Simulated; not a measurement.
# Ag2Hg2As2S6, a composed functional +U: a self-consistent calculation at fixed positions

Program: an electronic-structure code (development build), plane waves with its own PAW datasets. The cell is strained, with displaced atoms. It was generated, and needn't be a real material.

## Input

Lengths are in Å, energies in eV and positions fractional. Keys for the starting density, mixing and convergence are left out.

```yaml
crystal:
  lattice:
    - [-7.734235, 0.002616, 0.003765]
    - [-1.412093, -5.590321, 2.965195]
    - [-1.415911, 5.616401, 3.01235]
  atoms:
    - { symbol: Ag, position: [0.743759, 0.965054, 0.021852] }
    - { symbol: Ag, position: [0.252814, 0.03038, 0.977174] }
    - { symbol: Hg, position: [0.207244, 0.71559, 0.354542] }
    - { symbol: Hg, position: [0.697106, 0.335604, 0.713203] }
    - { symbol: As, position: [0.705785, 0.66669, 0.378598] }
    - { symbol: As, position: [0.215259, 0.375802, 0.658396] }
    - { symbol: S, position: [0.573756, 0.415215, 0.434916] }
    - { symbol: S, position: [0.074228, 0.438183, 0.432163] }
    - { symbol: S, position: [0.032288, 0.186323, 0.753336] }
    - { symbol: S, position: [0.516858, 0.746104, 0.185832] }
    - { symbol: S, position: [0.568797, 0.024079, 0.779008] }
    - { symbol: S, position: [0.062461, 0.759723, 0.026337] }
kpoints:
  mp_grid: { grid: [3, 4, 4], shift: [0.0, 0.5, 0.5] }
magnetization:
  spin_polarized: false
scf:
  occupations: { method: methfessel_paxton, width: 0.0522 }
  lower_state_search: "off"
hamiltonian:
  pseudopotentials: { kind: paw }
  xc: { exchange: { rpw86: 0.52, rpbe: 0.48 }, correlation: lyp }
  hubbard:
    projectors: all-electron-ortho-atomic
    sites: [{ species: As, l: p, u_eff: 2.65 }]
basis:
  ecutwfc: 420
```

## Result

- Free energy: -58148.3087 eV per cell, -4845.6924 eV per atom (its zero depends on the PAW datasets)
- Energy extrapolated to zero smearing: -58148.3087 eV per cell
- Valence electrons: 144
- k-points at the start of the run: 24
- Spin: not polarised

Electrons near each atom are the smooth valence density's integral over a sphere (radii in Å: Ag 1.40, Hg 1.40, As 1.40, S 1.32). The spheres may overlap, only waves up to 11 Å⁻¹ are summed, and the values aren't ionic charges.

| Atom | Electrons |
|---|---|
| Ag 1 | 18.07 |
| Ag 2 | 18.02 |
| Hg 3 | 18.61 |
| Hg 4 | 18.59 |
| As 5 | 14.18 |
| As 6 | 14.32 |
| S 7 | 5.45 |
| S 8 | 5.50 |
| S 9 | 5.39 |
| S 10 | 5.41 |
| S 11 | 5.48 |
| S 12 | 5.41 |

Eigenvalues of the Hubbard occupation matrices (for one spin):

- As 5 4p: 0.40 0.41 0.57
- As 6 4p: 0.41 0.41 0.58

Long-wave Fourier components of the smooth valence density, as the integral over the cell of the density times exp(-iG·r), in electrons:

| h k l | d, Å | Re | Im |
|---|---|---|---|
| 1 0 0 | 6.990 | -2.84 | -0.89 |
| 0 1 -1 | 5.603 | 2.69 | -0.55 |
| 0 0 1 | 5.292 | 1.04 | 5.47 |
| 1 0 1 | 5.288 | -5.21 | 2.70 |
| 1 1 0 | 5.263 | 2.82 | 0.22 |
| 0 1 0 | 5.255 | 2.70 | 4.70 |
| 1 1 -1 | 4.378 | -7.13 | 1.69 |
| 1 -1 1 | 4.365 | 7.23 | -3.43 |
| 1 0 -1 | 3.613 | 4.42 | 3.19 |
| 2 0 1 | 3.610 | -2.25 | 11.3 |
| 2 1 0 | 3.605 | -6.94 | 10.2 |
| 1 -1 0 | 3.598 | -4.15 | -1.48 |
| 2 0 0 | 3.495 | -55.2 | -38.6 |
| 1 1 1 | 3.306 | -5.13 | -0.38 |

This state isn't known to be the ground state.
